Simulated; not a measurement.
# GeBr, r2SCAN: a self-consistent calculation at fixed positions

Program: an electronic-structure code (development build), plane waves with its own PAW datasets. The cell is a known structure type with other elements put in, then strained and with its atoms displaced. It was generated, and needn't be a real material.

## Input

Lengths are in Å, energies in eV and positions fractional. Keys for the starting density, mixing and convergence are left out.

```yaml
crystal:
  lattice:
    - [3.724113, -0.047295, 0.016033]
    - [-0.047295, 3.729662, 0.044943]
    - [0.016033, 0.044943, 3.752095]
  atoms:
    - { symbol: Ge, position: [0.007748, 0.005385, 0.01155] }
    - { symbol: Br, position: [0.490764, 0.510591, 0.549335] }
kpoints:
  mp_grid: { grid: [5, 5, 5], shift: [0.0, 0.0, 0.5] }
magnetization:
  spin_polarized: false
scf:
  occupations: { method: fermi_dirac }
  lower_state_search: "off"
hamiltonian:
  pseudopotentials: { kind: paw }
  xc: r2scan
basis:
  ecutwfc: 500
```

## Result

- Free energy: -7094.9854 eV per cell, -3547.4927 eV per atom (its zero depends on the PAW datasets)
- Energy extrapolated to zero smearing: -7094.9552 eV per cell
- Valence electrons: 21
- k-points at the start of the run: 63
- Spin: not polarised

Electrons near each atom are the smooth valence density's integral over a sphere (radii in Å: Ge 1.40, Br 1.40). The spheres may overlap, only waves up to 11 Å⁻¹ are summed, and the values aren't ionic charges.

| Atom | Electrons |
|---|---|
| Ge 1 | 12.31 |
| Br 2 | 6.00 |

Long-wave Fourier components of the smooth valence density, as its integral over the cell times exp(-iG·r), in electrons:

| h k l | d, Å | Re | Im |
|---|---|---|---|
| 0 0 1 | 3.751 | 6.83 | 0.43 |
| 0 1 0 | 3.728 | 6.67 | -0.10 |
| 1 0 0 | 3.723 | 6.66 | -0.74 |
| 0 1 1 | 2.677 | 10.9 | -1.77 |
| 1 -1 0 | 2.669 | 11.1 | 0.14 |
| 1 0 1 | 2.655 | 10.9 | -1.62 |
| 1 0 -1 | 2.631 | 10.8 | 0.99 |
| 0 1 -1 | 2.613 | 10.8 | 0.85 |
| 1 1 0 | 2.601 | 10.8 | -0.74 |
| 1 -1 -1 | 2.186 | 6.77 | -0.02 |
| 1 -1 1 | 2.163 | 6.66 | -0.48 |
| 1 1 1 | 2.161 | 6.63 | -0.86 |
| 1 1 -1 | 2.115 | 6.70 | -0.36 |
| 0 0 2 | 1.876 | 7.26 | -1.28 |

This state isn't known to be the ground state.
